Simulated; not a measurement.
# Bi2Fe2Cu6, a composed functional: a self-consistent calculation at fixed positions

Program: an electronic-structure code (development build), plane waves with its own PAW datasets. The cell is a known structure type with other elements put in, then strained and with its atoms displaced. It was generated, and needn't be a real material.

## Input

Lengths are in Å, energies in eV and positions fractional. Keys for the starting density, mixing and convergence are left out.

```yaml
crystal:
  lattice:
    - [5.966031, -0.012454, 0.013851]
    - [-2.993801, 5.136145, -0.056176]
    - [-2.975146, 1.669125, 4.904713]
  atoms:
    - { symbol: Bi, position: [0.997962, 0.013596, 0.989946] }
    - { symbol: Bi, position: [0.498375, 0.512862, 0.496808] }
    - { symbol: Fe, position: [0.218089, 0.767182, 0.660548] }
    - { symbol: Fe, position: [0.720209, 0.278327, 0.150876] }
    - { symbol: Cu, position: [0.401272, 0.067015, 0.859964] }
    - { symbol: Cu, position: [0.938965, 0.476666, 0.856229] }
    - { symbol: Cu, position: [0.51478, 0.601053, 0.857835] }
    - { symbol: Cu, position: [0.436719, 0.092796, 0.35976] }
    - { symbol: Cu, position: [0.027558, 0.562712, 0.364565] }
    - { symbol: Cu, position: [0.89718, 0.983187, 0.356241] }
kpoints:
  mp_grid: { grid: [4, 4, 4], shift: [0.5, 0.5, 0.0] }
magnetization:
  spin_polarized: false
scf:
  occupations: { method: methfessel_paxton, width: 0.0353 }
  lower_state_search: "off"
hamiltonian:
  pseudopotentials: { kind: paw }
  xc: { exchange: r2scan, correlation: pbe }
basis:
  ecutwfc: 500
```

## Result

- Free energy: -73559.0290 eV per cell, -7355.9029 eV per atom (its zero depends on the PAW datasets)
- Energy extrapolated to zero smearing: -73559.0292 eV per cell
- Valence electrons: 176
- k-points at the start of the run: 32
- Spin: not polarised

Electrons near each atom are the smooth valence density's integral over a sphere (radii in Å: Bi 1.40, Fe 1.40, Cu 1.40). The spheres may overlap, only waves up to 11 Å⁻¹ are summed, and the values aren't ionic charges.

| Atom | Electrons |
|---|---|
| Bi 1 | 13.02 |
| Bi 2 | 13.04 |
| Fe 3 | 16.87 |
| Fe 4 | 16.77 |
| Cu 5 | 19.05 |
| Cu 6 | 19.19 |
| Cu 7 | 19.20 |
| Cu 8 | 18.99 |
| Cu 9 | 19.09 |
| Cu 10 | 19.09 |

Long-wave Fourier components of the smooth valence density, as its integral over the cell times exp(-iG·r), in electrons:

| h k l | d, Å | Re | Im |
|---|---|---|---|
| 0 0 1 | 4.927 | 0.15 | 1.41 |
| 0 1 0 | 4.875 | -0.56 | -0.30 |
| 1 -1 -1 | 4.857 | 0.54 | -0.76 |
| 1 0 0 | 4.853 | -0.17 | -1.16 |
| 1 -1 0 | 4.262 | -25.7 | -25.3 |
| 1 0 -1 | 4.236 | -24.2 | 30.1 |
| 0 1 1 | 4.177 | -22.2 | -35.0 |
| 0 1 -1 | 3.026 | 18.4 | 4.21 |
| 1 0 1 | 2.994 | 17.3 | -3.58 |
| 1 -1 -2 | 2.987 | 17.2 | 4.12 |
| 2 -1 -1 | 2.983 | 5.10 | -1.33 |
| 1 -2 -1 | 2.972 | 6.30 | -3.96 |
| 1 1 0 | 2.961 | 6.51 | 0.57 |
| 1 -1 1 | 2.581 | 0.91 | -0.83 |

This state isn't known to be the ground state.
